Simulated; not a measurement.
# Yb2Se2, PBE +U: a self-consistent calculation at fixed positions

Program: an electronic-structure code (development build), plane waves with its own PAW datasets. The cell matches entry 9008774 of the Crystallography Open Database, at 1.005 times its volume per atom.

## Input

Lengths are in Å, energies in eV and positions fractional. Keys for the starting density, mixing and convergence are left out.

```yaml
crystal:
  lattice:
    - [0.0, 2.93881856, 2.93881856]
    - [5.87763711, 0.0, 5.87763711]
    - [2.93881856, 2.93881856, 0.0]
  atoms:
    - { symbol: Yb, position: [0.0, 0.0, 0.0] }
    - { symbol: Yb, position: [0.0, 0.5, 0.0] }
    - { symbol: Se, position: [0.5, 0.25, 0.5] }
    - { symbol: Se, position: [0.5, 0.75, 0.5] }
kpoints:
  mp_grid: { grid: [5, 3, 5], shift: [0.5, 0.0, 0.5] }
magnetization:
  spin_polarized: true
scf:
  occupations: { method: fermi_dirac, width: 0.1491 }
hamiltonian:
  pseudopotentials: { kind: paw }
  xc: pbe
  hubbard:
    projectors: all-electron-ortho-atomic
    sites: [{ species: Yb, l: f, u_eff: 7.45 }]
basis:
  ecutwfc: 420
```

## Result

- Free energy: -38535.2162 eV per cell, -9633.8041 eV per atom (its zero depends on the PAW datasets)
- Energy extrapolated to zero smearing: -38535.2151 eV per cell
- Valence electrons: 80
- k-points at the start of the run: 24
- Spin: collinear, with every site's spin moment under 0.01 μB

Electrons near each atom are the smooth valence density's integral over a sphere (radii in Å: Yb 1.40, Se 1.40). The spheres may overlap, only waves up to 11 Å⁻¹ are summed, and the values aren't ionic charges.

| Atom | Electrons |
|---|---|
| Yb 1 | 22.16 |
| Yb 2 | 22.16 |
| Se 3 | 15.18 |
| Se 4 | 15.18 |

Long-wave Fourier components of the smooth valence density, as its integral over the cell times exp(-iG·r), in electrons:

| h k l | d, Å | Re | Im |
|---|---|---|---|
| 0 0 1 | 3.393 | 11.8 | 0.00 |
| 1 0 0 | 3.393 | 11.8 | 0.00 |
| 1 2 1 | 3.393 | 11.8 | 0.00 |
| 0 2 0 | 3.393 | 11.8 | 0.00 |
| 0 2 1 | 2.939 | 54.3 | 0.00 |
| 1 0 1 | 2.939 | 54.3 | 0.00 |
| 1 2 0 | 2.939 | 54.3 | 0.00 |
| 2 2 1 | 2.078 | 41.1 | 0.00 |
| 1 0 -1 | 2.078 | 41.1 | 0.00 |
| 1 2 2 | 2.078 | 41.1 | 0.00 |
| 0 2 -1 | 2.078 | 41.1 | 0.00 |
| 1 -2 0 | 2.078 | 41.1 | 0.00 |
| 1 4 1 | 2.078 | 41.1 | 0.00 |
| 2 2 0 | 1.772 | 7.27 | 0.00 |

This state isn't known to be the ground state.
